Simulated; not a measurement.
# Ti3Ag, PBE: a self-consistent calculation at fixed positions

Program: an electronic-structure code (development build), plane waves with its own PAW datasets. The cell is a known structure type with other elements put in, at an estimated volume. It was generated, and needn't be a real material.

## Input

Lengths are in Å, energies in eV and positions fractional. Keys for the starting density, mixing and convergence are left out.

```yaml
crystal:
  lattice:
    - [4.33427592, 0.0, 0.0]
    - [0.0, 4.33427592, 0.0]
    - [0.0, 0.0, 3.74636557]
  atoms:
    - { symbol: Ti, position: [0.5, 0.5, 0.0], spin: 1, spin_axis: [0.44721, 0.0, 0.89443] }
    - { symbol: Ag, position: [0.0, 0.0, 0.0] }
    - { symbol: Ti, position: [0.0, 0.5, 0.5], spin: 1, spin_axis: [0.44721, 0.0, -0.89443] }
    - { symbol: Ti, position: [0.5, 0.0, 0.5], spin: 1, spin_axis: [0.44721, 0.0, 0.89443] }
kpoints:
  mp_grid: { grid: [4, 4, 5], shift: [0.5, 0.5, 0.0] }
magnetization:
  noncollinear: true
  spin_orbit: false
scf:
  occupations: { method: fermi_dirac }
hamiltonian:
  pseudopotentials: { kind: paw }
  xc: pbe
basis:
  ecutwfc: 420
```

## Result

- Free energy: -15089.2165 eV per cell, -3772.3041 eV per atom (its zero depends on the PAW datasets)
- Energy extrapolated to zero smearing: -15089.0985 eV per cell
- Valence electrons: 55
- k-points at the start of the run: 12
- Spin: spinor wavefunctions
- Total spin moment of the cell: about (0.9, 0.0, 0.7) μB

Electrons near each atom are the smooth valence density's integral over a sphere (radii in Å: Ti 1.40, Ag 1.40). The spheres may overlap, only waves up to 11 Å⁻¹ are summed, and the values aren't ionic charges. The spin moments are the program's own, under a smooth weight round each atom that overlaps its neighbours', so an atom can show some of a neighbour's spin and they needn't add up to the total.

| Atom | Electrons | Spin moment (x, y, z), μB |
|---|---|---|
| Ti 1 | 10.88 | 0.27, 0.00, 0.22 |
| Ag 2 | 18.28 | 0.02, 0.00, 0.02 |
| Ti 3 | 10.83 | 0.17, 0.00, 0.13 |
| Ti 4 | 10.83 | 0.17, 0.00, 0.13 |

Long-wave Fourier components of the smooth valence density, as its integral over the cell times exp(-iG·r), in electrons:

| h k l | d, Å | Re | Im |
|---|---|---|---|
| 0 1 0 | 4.334 | 6.19 | 0.00 |
| 1 0 0 | 4.334 | 6.19 | 0.00 |
| 0 0 1 | 3.746 | 5.94 | 0.00 |
| 1 1 0 | 3.065 | 5.47 | 0.00 |
| 1 -1 0 | 3.065 | 5.47 | 0.00 |
| 0 1 1 | 2.834 | 5.17 | 0.00 |
| 0 1 -1 | 2.834 | 5.17 | 0.00 |
| 1 0 1 | 2.834 | 5.17 | 0.00 |
| 1 0 -1 | 2.834 | 5.17 | 0.00 |
| 1 1 1 | 2.372 | 27.7 | 0.00 |
| 1 1 -1 | 2.372 | 27.7 | 0.00 |
| 1 -1 1 | 2.372 | 27.7 | 0.00 |
| 1 -1 -1 | 2.372 | 27.7 | 0.00 |
| 0 2 0 | 2.167 | 25.1 | 0.00 |

This state isn't known to be the ground state.
